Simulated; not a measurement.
# YB12, r2SCAN: a self-consistent calculation at fixed positions

Program: an electronic-structure code (development build), plane waves with its own PAW datasets. The cell is a slab in vacuum. It was generated, and needn't be a real material.

## Input

Lengths are in Å, energies in eV and positions fractional. Keys for the starting density, mixing and convergence are left out.

```yaml
crystal:
  lattice:
    - [5.271367, 0.0, 0.0]
    - [2.771965, 4.40929, 0.0]
    - [0.0, 0.0, 19.84981785]
  atoms:
    - { symbol: "Y", position: [0.227853, 0.21637, 0.53531626] }
    - { symbol: B, position: [0.549817, 0.886356, 0.43183764] }
    - { symbol: B, position: [0.225108, 0.895593, 0.43312506] }
    - { symbol: B, position: [0.317594, 0.664078, 0.50362555] }
    - { symbol: B, position: [0.6696, 0.667577, 0.50316517] }
    - { symbol: B, position: [0.549121, 0.213258, 0.42821552] }
    - { symbol: B, position: [0.770421, 0.776506, 0.56972818] }
    - { symbol: B, position: [0.104439, 0.772935, 0.57178448] }
    - { symbol: B, position: [0.87832, 0.219167, 0.43319757] }
    - { symbol: B, position: [0.657985, 0.327463, 0.50225537] }
    - { symbol: B, position: [0.892797, 0.553564, 0.43049824] }
    - { symbol: B, position: [0.22173, 0.555797, 0.42998793] }
    - { symbol: B, position: [0.770024, 0.112565, 0.56643509] }
kpoints:
  mp_grid: { grid: [4, 4, 1], shift: [0.0, 0.5, 0.0] }
magnetization:
  spin_polarized: false
scf:
  occupations: { method: fermi_dirac, width: 0.0215 }
  lower_state_search: "off"
hamiltonian:
  pseudopotentials: { kind: paw }
  xc: r2scan
efield:
  axis: 3
  dipole_correction: true
basis:
  ecutwfc: 500
```

## Result

- Free energy: -5731.9254 eV per cell, -440.9173 eV per atom (its zero depends on the PAW datasets)
- Energy extrapolated to zero smearing: -5731.9211 eV per cell
- Valence electrons: 47
- k-points at the start of the run: 8
- Spin: not polarised

Electrons near each atom are the smooth valence density's integral over a sphere (radii in Å: Y 1.40, B 1.15). The spheres may overlap, only waves up to 11 Å⁻¹ are summed, and the values aren't ionic charges.

| Atom | Electrons |
|---|---|
| Y 1 | 9.04 |
| B 2 | 3.41 |
| B 3 | 3.32 |
| B 4 | 3.57 |
| B 5 | 3.53 |
| B 6 | 3.25 |
| B 7 | 3.13 |
| B 8 | 3.11 |
| B 9 | 3.28 |
| B 10 | 3.69 |
| B 11 | 3.21 |
| B 12 | 3.26 |
| B 13 | 3.19 |

Long-wave Fourier components of the smooth valence density, as its integral over the cell times exp(-iG·r), in electrons:

| h k l | d, Å | Re | Im |
|---|---|---|---|
| 0 0 1 | 19.850 | -43.4 | -1.19 |
| 0 0 2 | 9.925 | 33.7 | 1.76 |
| 0 0 3 | 6.617 | -20.9 | -1.33 |
| 0 0 4 | 4.963 | 8.65 | -0.07 |
| 1 1 0 | 4.586 | -3.05 | -0.40 |
| 1 1 1 | 4.468 | 2.05 | -0.21 |
| 1 1 -1 | 4.468 | 3.77 | 1.60 |
| 1 0 0 | 4.463 | 0.06 | -2.86 |
| 0 1 0 | 4.409 | 0.92 | -2.67 |
| 1 0 1 | 4.354 | 0.47 | 4.12 |
| 1 0 -1 | 4.354 | -0.18 | 1.67 |
| 0 1 1 | 4.304 | -0.46 | 3.89 |
| 0 1 -1 | 4.304 | -0.89 | 1.60 |
| 1 1 2 | 4.163 | -1.10 | 0.31 |

This state isn't known to be the ground state.
